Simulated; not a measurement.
# B10Tb5Ir6Mo6, PBE: a self-consistent calculation at fixed positions

Program: an electronic-structure code (development build), plane waves with its own PAW datasets. The cell is a stack of two films. It was generated, and needn't be a real material.

## Input

Lengths are in Å, energies in eV and positions fractional. Keys for the starting density, mixing and convergence are left out.

```yaml
crystal:
  lattice:
    - [3.29591, 0.003191, -0.001073]
    - [-0.839937, 4.689921, -0.012701]
    - [-0.00846, -0.071089, 26.195063]
  atoms:
    - { symbol: B, position: [0.2062, 0.161653, 0.031257] }
    - { symbol: B, position: [0.890311, 0.509291, 0.128063] }
    - { symbol: B, position: [0.571601, 0.859633, 0.225721] }
    - { symbol: B, position: [0.238889, 0.22215, 0.321921] }
    - { symbol: B, position: [0.909348, 0.565432, 0.420286] }
    - { symbol: B, position: [0.781638, 0.287353, 0.064103] }
    - { symbol: B, position: [0.446141, 0.640352, 0.161154] }
    - { symbol: B, position: [0.119023, 0.988563, 0.258458] }
    - { symbol: B, position: [0.794258, 0.333788, 0.355973] }
    - { symbol: B, position: [0.470999, 0.68545, 0.451442] }
    - { symbol: Tb, position: [0.485579, 0.716572, 0.047659] }
    - { symbol: Tb, position: [0.156867, 0.076873, 0.145014] }
    - { symbol: Tb, position: [0.850217, 0.424779, 0.241507] }
    - { symbol: Tb, position: [0.514167, 0.771888, 0.339817] }
    - { symbol: Tb, position: [0.189302, 0.133497, 0.437085] }
    - { symbol: Ir, position: [0.07525, 0.415883, 0.527614] }
    - { symbol: Ir, position: [0.088863, 0.907454, 0.608964] }
    - { symbol: Ir, position: [0.088295, 0.411717, 0.691701] }
    - { symbol: Ir, position: [0.089569, 0.90628, 0.772573] }
    - { symbol: Ir, position: [0.080212, 0.405873, 0.853929] }
    - { symbol: Ir, position: [0.087371, 0.903732, 0.935707] }
    - { symbol: Mo, position: [0.590755, 0.916428, 0.527387] }
    - { symbol: Mo, position: [0.586008, 0.40977, 0.610057] }
    - { symbol: Mo, position: [0.579941, 0.908288, 0.691052] }
    - { symbol: Mo, position: [0.578006, 0.405562, 0.773707] }
    - { symbol: Mo, position: [0.584426, 0.911027, 0.855541] }
    - { symbol: Mo, position: [0.587301, 0.40819, 0.936155] }
kpoints:
  mp_grid: { grid: [6, 4, 1], shift: [0.0, 0.5, 0.5] }
magnetization:
  spin_polarized: false
scf:
  occupations: { method: gaussian, width: 0.0164 }
  lower_state_search: "off"
hamiltonian:
  pseudopotentials: { kind: paw }
  xc: pbe
basis:
  ecutwfc: 420
```

## Result

- Free energy: -152593.9770 eV per cell, -5651.6288 eV per atom (its zero depends on the PAW datasets)
- Energy extrapolated to zero smearing: -152593.9673 eV per cell
- Valence electrons: 311
- k-points at the start of the run: 12
- Spin: not polarised

Electrons near each atom are the smooth valence density's integral over a sphere (radii in Å: B 1.15, Tb 1.40, Ir 1.40, Mo 1.40). The spheres may overlap, only waves up to 11 Å⁻¹ are summed, and the values aren't ionic charges.

| Atom | Electrons |
|---|---|
| B 1 | 2.62 |
| B 2 | 2.81 |
| B 3 | 2.80 |
| B 4 | 2.80 |
| B 5 | 2.81 |
| B 6 | 2.81 |
| B 7 | 2.79 |
| B 8 | 2.79 |
| B 9 | 2.80 |
| B 10 | 2.85 |
| Tb 11 | 17.01 |
| Tb 12 | 17.07 |
| Tb 13 | 17.08 |
| Tb 14 | 17.05 |
| Tb 15 | 17.15 |
| Ir 16 | 15.93 |
| Ir 17 | 16.02 |
| Ir 18 | 16.03 |
| Ir 19 | 16.02 |
| Ir 20 | 16.03 |
| Ir 21 | 15.86 |
| Mo 22 | 12.66 |
| Mo 23 | 12.60 |
| Mo 24 | 12.62 |
| Mo 25 | 12.64 |
| Mo 26 | 12.61 |
| Mo 27 | 12.43 |

Long-wave Fourier components of the smooth valence density, as its integral over the cell times exp(-iG·r), in electrons:

| h k l | d, Å | Re | Im |
|---|---|---|---|
| 0 0 1 | 26.195 | -9.50 | 38.2 |
| 0 0 2 | 13.097 | -7.20 | -1.01 |
| 0 0 3 | 8.732 | -10.2 | 10.3 |
| 0 0 4 | 6.549 | -7.44 | -2.00 |
| 0 0 5 | 5.239 | -9.32 | 3.13 |
| 0 1 0 | 4.691 | 5.71 | 3.54 |
| 0 1 -1 | 4.622 | -1.66 | 10.8 |
| 0 1 1 | 4.613 | -2.24 | 9.08 |
| 0 1 -2 | 4.424 | 12.5 | 5.07 |
| 0 1 2 | 4.408 | 6.96 | 4.86 |
| 0 0 6 | 4.366 | -8.00 | -4.64 |
| 0 1 -3 | 4.142 | -10.5 | 42.8 |
| 0 1 3 | 4.123 | -3.90 | 11.6 |
| 0 1 -4 | 3.823 | -44.5 | -13.6 |

This state isn't known to be the ground state.
